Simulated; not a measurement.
# In2Ge2O7, a composed functional: a self-consistent calculation at fixed positions

Program: an electronic-structure code (development build), plane waves with its own PAW datasets. The cell is a known structure type with other elements put in, at an estimated volume, with no exact symmetry. It was generated, and needn't be a real material.

## Input

Lengths are in Å, energies in eV and positions fractional. Keys for the starting density, mixing and convergence are left out.

```yaml
crystal:
  lattice:
    - [3.27961314, 4.27655124, 0.05406939]
    - [3.29898456, -4.29122808, -0.02229263]
    - [1.03054175, -0.04414269, -4.73044917]
  atoms:
    - { symbol: In, position: [0.304883, 0.690167, 0.002321] }
    - { symbol: In, position: [0.688908, 0.321342, 0.986198] }
    - { symbol: Ge, position: [0.23, 0.241126, 0.606323] }
    - { symbol: Ge, position: [0.766578, 0.756786, 0.407346] }
    - { symbol: O, position: [0.987722, 0.996381, 0.50296] }
    - { symbol: O, position: [0.400645, 0.406421, 0.272232] }
    - { symbol: O, position: [0.609826, 0.605825, 0.721383] }
    - { symbol: O, position: [0.400699, 0.071496, 0.789025] }
    - { symbol: O, position: [0.930718, 0.59203, 0.21093] }
    - { symbol: O, position: [0.590395, 0.918526, 0.219012] }
    - { symbol: O, position: [0.085474, 0.40666, 0.790682] }
kpoints:
  mp_grid: { grid: [4, 4, 4], shift: [0.5, 0.0, 0.5] }
magnetization:
  spin_polarized: false
scf:
  occupations: { method: fermi_dirac }
  lower_state_search: "off"
hamiltonian:
  pseudopotentials: { kind: paw }
  xc: { exchange: r2scan, correlation: pbesol }
basis:
  ecutwfc: 500
```

## Result

- Free energy: -23849.5778 eV per cell, -2168.1434 eV per atom (its zero depends on the PAW datasets)
- Energy extrapolated to zero smearing: -23849.5778 eV per cell
- Valence electrons: 96
- k-points at the start of the run: 32
- Spin: not polarised

Electrons near each atom are the smooth valence density's integral over a sphere (radii in Å: In 1.40, Ge 1.40, O 0.95). The spheres may overlap, only waves up to 11 Å⁻¹ are summed, and the values aren't ionic charges.

| Atom | Electrons |
|---|---|
| In 1 | 11.71 |
| In 2 | 11.61 |
| Ge 3 | 15.57 |
| Ge 4 | 15.94 |
| O 5 | 5.97 |
| O 6 | 5.89 |
| O 7 | 6.00 |
| O 8 | 5.90 |
| O 9 | 5.90 |
| O 10 | 5.87 |
| O 11 | 5.97 |

Long-wave Fourier components of the smooth valence density, as its integral over the cell times exp(-iG·r), in electrons:

| h k l | d, Å | Re | Im |
|---|---|---|---|
| 0 1 0 | 5.146 | -9.85 | 1.07 |
| 1 0 0 | 5.143 | -7.25 | -0.14 |
| 0 0 1 | 4.735 | -0.91 | 1.44 |
| 1 -1 0 | 4.283 | 14.4 | 0.01 |
| 0 1 1 | 3.840 | 5.37 | -0.32 |
| 1 0 1 | 3.790 | 3.75 | -1.34 |
| 1 0 -1 | 3.241 | -25.1 | -1.73 |
| 1 1 0 | 3.217 | -15.1 | -0.42 |
| 0 1 -1 | 3.212 | -26.8 | -0.88 |
| 1 -1 -1 | 3.205 | -35.6 | -1.82 |
| 1 -1 1 | 3.149 | -34.7 | -0.17 |
| 1 1 1 | 2.963 | 32.9 | -0.90 |
| 1 -2 0 | 2.611 | 8.54 | 0.98 |
| 2 -1 0 | 2.610 | 12.0 | 1.70 |

This state isn't known to be the ground state.
